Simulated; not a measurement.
# F6KYRb2, PBE: a self-consistent calculation at fixed positions

Program: an electronic-structure code (development build), plane waves with its own PAW datasets. The cell is a known structure type with other elements put in, then strained and with its atoms displaced. It was generated, and needn't be a real material.

## Input

Lengths are in Å, energies in eV and positions fractional. Keys for the starting density, mixing and convergence are left out.

```yaml
crystal:
  lattice:
    - [-0.062653, 4.7187, 4.821061]
    - [4.599657, -0.041697, 4.800105]
    - [4.545678, 4.643766, 0.012281]
  atoms:
    - { symbol: F, position: [0.769643, 0.248353, 0.232853], spin: 0.1 }
    - { symbol: F, position: [0.225881, 0.776852, 0.23618], spin: 0.1 }
    - { symbol: F, position: [0.217106, 0.78967, 0.787393], spin: 0.1 }
    - { symbol: F, position: [0.784544, 0.233129, 0.7725], spin: 0.1 }
    - { symbol: F, position: [0.221723, 0.25302, 0.762268], spin: 0.1 }
    - { symbol: F, position: [0.764903, 0.788377, 0.236966], spin: 0.1 }
    - { symbol: K, position: [0.501124, 0.498412, 0.496484], spin: 0.1 }
    - { symbol: "Y", position: [0.009023, 0.99292, 0.99299], spin: 0.1 }
    - { symbol: Rb, position: [0.268502, 0.238955, 0.261121], spin: 0.1 }
    - { symbol: Rb, position: [0.744315, 0.762439, 0.75281], spin: 0.1 }
kpoints:
  mp_grid: { grid: [4, 4, 4], shift: [0.5, 0.5, 0.5] }
magnetization:
  spin_polarized: true
scf:
  occupations: { method: fermi_dirac, width: 0.0534 }
hamiltonian:
  pseudopotentials: { kind: paw }
  xc: pbe
basis:
  ecutwfc: 420
total_charge: -1.0
```

## Result

- Free energy: -16779.1787 eV per cell, -1677.9179 eV per atom (its zero depends on the PAW datasets)
- Energy extrapolated to zero smearing: -16779.1728 eV per cell
- Valence electrons: 81
- k-points at the start of the run: 32
- Spin: collinear, with every site's spin moment under 0.01 μB

Electrons near each atom are the smooth valence density's integral over a sphere (radii in Å: F 0.96, K 1.40, Y 1.40, Rb 1.40). The spheres may overlap, only waves up to 11 Å⁻¹ are summed, and the values aren't ionic charges.

| Atom | Electrons |
|---|---|
| F 1 | 6.71 |
| F 2 | 6.72 |
| F 3 | 6.80 |
| F 4 | 6.73 |
| F 5 | 6.70 |
| F 6 | 6.71 |
| K 7 | 7.94 |
| Y 8 | 9.45 |
| Rb 9 | 7.46 |
| Rb 10 | 7.46 |

Long-wave Fourier components of the smooth valence density, as its integral over the cell times exp(-iG·r), in electrons:

| h k l | d, Å | Re | Im |
|---|---|---|---|
| 1 0 0 | 5.490 | 6.39 | -0.24 |
| 0 1 0 | 5.459 | 6.97 | -0.24 |
| 1 1 1 | 5.391 | 7.45 | -0.68 |
| 0 0 1 | 5.373 | 5.45 | -0.02 |
| 1 1 0 | 4.804 | 15.3 | -0.25 |
| 1 0 1 | 4.701 | 15.6 | 2.08 |
| 0 1 1 | 4.603 | 15.6 | 1.29 |
| 2 1 1 | 3.372 | 10.4 | -0.58 |
| 0 1 -1 | 3.348 | 9.78 | 1.22 |
| 1 -1 0 | 3.331 | 10.1 | -0.78 |
| 1 0 -1 | 3.326 | 10.0 | -2.38 |
| 1 2 1 | 3.321 | 10.4 | 3.64 |
| 1 1 2 | 3.248 | 9.85 | 2.08 |
| 2 1 0 | 2.894 | 1.38 | -0.49 |

This state isn't known to be the ground state.
